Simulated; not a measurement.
# Sr2H2I2, r2SCAN: a self-consistent calculation at fixed positions

Program: an electronic-structure code (development build), plane waves with its own PAW datasets. The cell matches entry 9009184 of the Crystallography Open Database, at 1.015 times its volume per atom.

## Input

Lengths are in Å, energies in eV and positions fractional. Keys for the starting density, mixing and convergence are left out.

```yaml
crystal:
  lattice:
    - [4.392473, 0.0, 0.0]
    - [0.0, 4.392473, 0.0]
    - [0.0, 0.0, 8.491512]
  atoms:
    - { symbol: Sr, position: [0.0, 0.5, 0.2] }
    - { symbol: Sr, position: [0.5, 0.0, 0.8] }
    - { symbol: H, position: [0.0, 0.0, 0.0] }
    - { symbol: H, position: [0.5, 0.5, 0.0] }
    - { symbol: I, position: [0.0, 0.5, 0.7] }
    - { symbol: I, position: [0.5, 0.0, 0.3] }
kpoints:
  mp_grid: { grid: [4, 4, 2], shift: [0.5, 0.5, 0.5] }
magnetization:
  spin_polarized: false
scf:
  occupations: { method: fermi_dirac }
  lower_state_search: "off"
hamiltonian:
  pseudopotentials: { kind: paw }
  xc: r2scan
basis:
  ecutwfc: 500
```

## Result

- Free energy: -22205.2685 eV per cell, -3700.8781 eV per atom (its zero depends on the PAW datasets)
- Energy extrapolated to zero smearing: -22205.2685 eV per cell
- Valence electrons: 56
- k-points at the start of the run: 3
- Spin: not polarised

Electrons near each atom are the smooth valence density's integral over a sphere (radii in Å: Sr 1.40, H 0.66, I 1.40). The spheres may overlap, only waves up to 11 Å⁻¹ are summed, and the values aren't ionic charges.

| Atom | Electrons |
|---|---|
| Sr 1 | 7.97 |
| Sr 2 | 7.97 |
| H 3 | 0.61 |
| H 4 | 0.61 |
| I 5 | 15.20 |
| I 6 | 15.20 |

Long-wave Fourier components of the smooth valence density, as its integral over the cell times exp(-iG·r), in electrons:

| h k l | d, Å | Re | Im |
|---|---|---|---|
| 0 0 1 | 8.492 | -2.21 | 0.00 |
| 0 0 2 | 4.246 | -29.0 | 0.00 |
| 0 1 1 | 3.901 | 0.00 | -12.1 |
| 0 1 -1 | 3.901 | 0.00 | 12.1 |
| 1 0 1 | 3.901 | 0.00 | 12.1 |
| 1 0 -1 | 3.901 | 0.00 | -12.1 |
| 1 1 0 | 3.106 | -28.7 | 0.00 |
| 1 -1 0 | 3.106 | -28.7 | 0.00 |
| 0 1 2 | 3.053 | 0.00 | 17.7 |
| 0 1 -2 | 3.053 | 0.00 | -17.7 |
| 1 0 2 | 3.053 | 0.00 | -17.7 |
| 1 0 -2 | 3.053 | 0.00 | 17.7 |
| 1 1 1 | 2.917 | 4.95 | 0.00 |
| 1 1 -1 | 2.917 | 4.95 | 0.00 |

This state isn't known to be the ground state.
